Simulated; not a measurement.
# Li3IrBi2, r2SCAN: a self-consistent calculation at fixed positions

Program: an electronic-structure code (development build), plane waves with its own PAW datasets. The cell is a known structure type with other elements put in, then strained and with its atoms displaced. It was generated, and needn't be a real material.

## Input

Lengths are in Å, energies in eV and positions fractional. Keys for the starting density, mixing and convergence are left out.

```yaml
crystal:
  lattice:
    - [2.22237, 3.834782, 0.011522]
    - [-2.238379, 3.844025, 0.019019]
    - [-0.01194, 0.028086, 7.083708]
  atoms:
    - { symbol: Li, position: [0.388795, 0.36137, 0.601691] }
    - { symbol: Li, position: [0.737937, 0.588083, 0.352566] }
    - { symbol: Li, position: [0.978991, 0.976338, 0.490003] }
    - { symbol: Ir, position: [0.956633, 0.057032, 0.007664] }
    - { symbol: Bi, position: [0.300497, 0.319407, 0.222881] }
    - { symbol: Bi, position: [0.652327, 0.68522, 0.732869] }
kpoints:
  mp_grid: { grid: [5, 5, 3], shift: [0.0, 0.0, 0.0] }
magnetization:
  spin_polarized: false
scf:
  occupations: { method: fermi_dirac }
  lower_state_search: "off"
hamiltonian:
  pseudopotentials: { kind: paw }
  xc: r2scan
basis:
  ecutwfc: 500
```

## Result

- Free energy: -37385.2511 eV per cell, -6230.8752 eV per atom (its zero depends on the PAW datasets)
- Energy extrapolated to zero smearing: -37385.2068 eV per cell
- Valence electrons: 56
- k-points at the start of the run: 38
- Spin: not polarised

Electrons near each atom are the smooth valence density's integral over a sphere (radii in Å: Li 1.40, Ir 1.40, Bi 1.40). The spheres may overlap, only waves up to 11 Å⁻¹ are summed, and the values aren't ionic charges.

| Atom | Electrons |
|---|---|
| Li 1 | 2.98 |
| Li 2 | 3.01 |
| Li 3 | 2.66 |
| Ir 4 | 15.59 |
| Bi 5 | 12.94 |
| Bi 6 | 12.93 |

Long-wave Fourier components of the smooth valence density, as its integral over the cell times exp(-iG·r), in electrons:

| h k l | d, Å | Re | Im |
|---|---|---|---|
| 0 0 1 | 7.083 | 9.89 | -1.28 |
| 0 1 0 | 3.864 | 2.13 | -4.34 |
| 1 0 0 | 3.850 | 3.22 | 3.02 |
| 1 1 0 | 3.839 | 0.76 | -1.91 |
| 0 0 2 | 3.542 | -4.31 | -6.04 |
| 0 1 1 | 3.402 | -4.37 | -5.77 |
| 1 1 1 | 3.387 | 20.2 | 1.63 |
| 1 0 1 | 3.384 | -2.97 | -3.49 |
| 0 1 -1 | 3.382 | 24.8 | -6.00 |
| 1 0 -1 | 3.381 | 23.2 | 4.22 |
| 1 1 -1 | 3.364 | -1.81 | -2.04 |
| 0 1 2 | 2.620 | 11.8 | -3.11 |
| 1 1 2 | 2.614 | 21.3 | 2.71 |
| 1 0 2 | 2.608 | 11.8 | 4.40 |

This state isn't known to be the ground state.
